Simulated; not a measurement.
# F6AgCr, ωPBEh: a self-consistent calculation at fixed positions

Program: an electronic-structure code (development build), plane waves with its own PAW datasets. The cell is a known structure type with other elements put in, at an estimated volume. It was generated, and needn't be a real material.

## Input

Lengths are in Å, energies in eV and positions fractional. Keys for the starting density, mixing and convergence are left out.

```yaml
crystal:
  lattice:
    - [4.9487032, 0.0, 0.0]
    - [-2.40498025, 4.37825147, 0.0]
    - [0.06543402, -2.61104983, 4.67564972]
  atoms:
    - { symbol: F, position: [0.2508, 0.8537, 0.7367] }
    - { symbol: F, position: [0.7492, 0.1463, 0.2633] }
    - { symbol: F, position: [0.5758, 0.4399, 0.7232] }
    - { symbol: F, position: [0.4242, 0.5601, 0.2768] }
    - { symbol: F, position: [0.8644, 0.1243, 0.7376] }
    - { symbol: F, position: [0.1356, 0.8757, 0.2624] }
    - { symbol: Ag, position: [0.0, 0.0, 0.0] }
    - { symbol: Cr, position: [0.5, 0.0, 0.5] }
kpoints:
  mp_grid: { grid: [3, 3, 2], shift: [0, 0, 0] }
magnetization:
  spin_polarized: false
scf:
  occupations: { method: fermi_dirac }
hamiltonian:
  pseudopotentials: { kind: paw }
  xc: wpbeh
basis:
  ecutwfc: 420
```

## Result

The hybrid ran on the mesh above. Its free energy and density were then corrected to a 4×5×4 mesh, by adding the change that a PBE run showed between the two meshes.

- Free energy: -15816.1371 eV per cell, -1977.0171 eV per atom (its zero depends on the PAW datasets)
- Valence electrons: 75
- k-points at the start of the run: 10
- Spin: not polarised

Electrons near each atom are the smooth valence density's integral over a sphere (radii in Å: F 0.96, Ag 1.40, Cr 1.40). The spheres may overlap, only waves up to 11 Å⁻¹ are summed, and the values aren't ionic charges.

| Atom | Electrons |
|---|---|
| F 1 | 6.76 |
| F 2 | 6.76 |
| F 3 | 6.72 |
| F 4 | 6.72 |
| F 5 | 6.76 |
| F 6 | 6.76 |
| Ag 7 | 18.30 |
| Cr 8 | 14.63 |

Long-wave Fourier components of the smooth valence density, as its integral over the cell times exp(-iG·r), in electrons:

| h k l | d, Å | Re | Im |
|---|---|---|---|
| 0 0 1 | 4.676 | 0.18 | 0.00 |
| 1 0 0 | 4.201 | 1.33 | 0.00 |
| 1 -1 0 | 4.107 | 1.67 | 0.00 |
| 0 1 -1 | 4.096 | 1.46 | 0.00 |
| 0 1 0 | 3.823 | 29.3 | 0.00 |
| 1 -1 1 | 3.633 | 27.7 | 0.00 |
| 1 0 -1 | 3.602 | 27.5 | 0.00 |
| 1 0 1 | 2.798 | 19.4 | 0.00 |
| 1 -1 -1 | 2.729 | 16.3 | 0.00 |
| 0 1 -2 | 2.651 | 16.4 | 0.00 |
| 1 1 -1 | 2.526 | 9.61 | 0.00 |
| 1 -2 1 | 2.494 | 2.58 | 0.00 |
| 2 -1 0 | 2.473 | 2.92 | 0.00 |
| 0 1 1 | 2.434 | 5.69 | 0.00 |

This state isn't known to be the ground state.
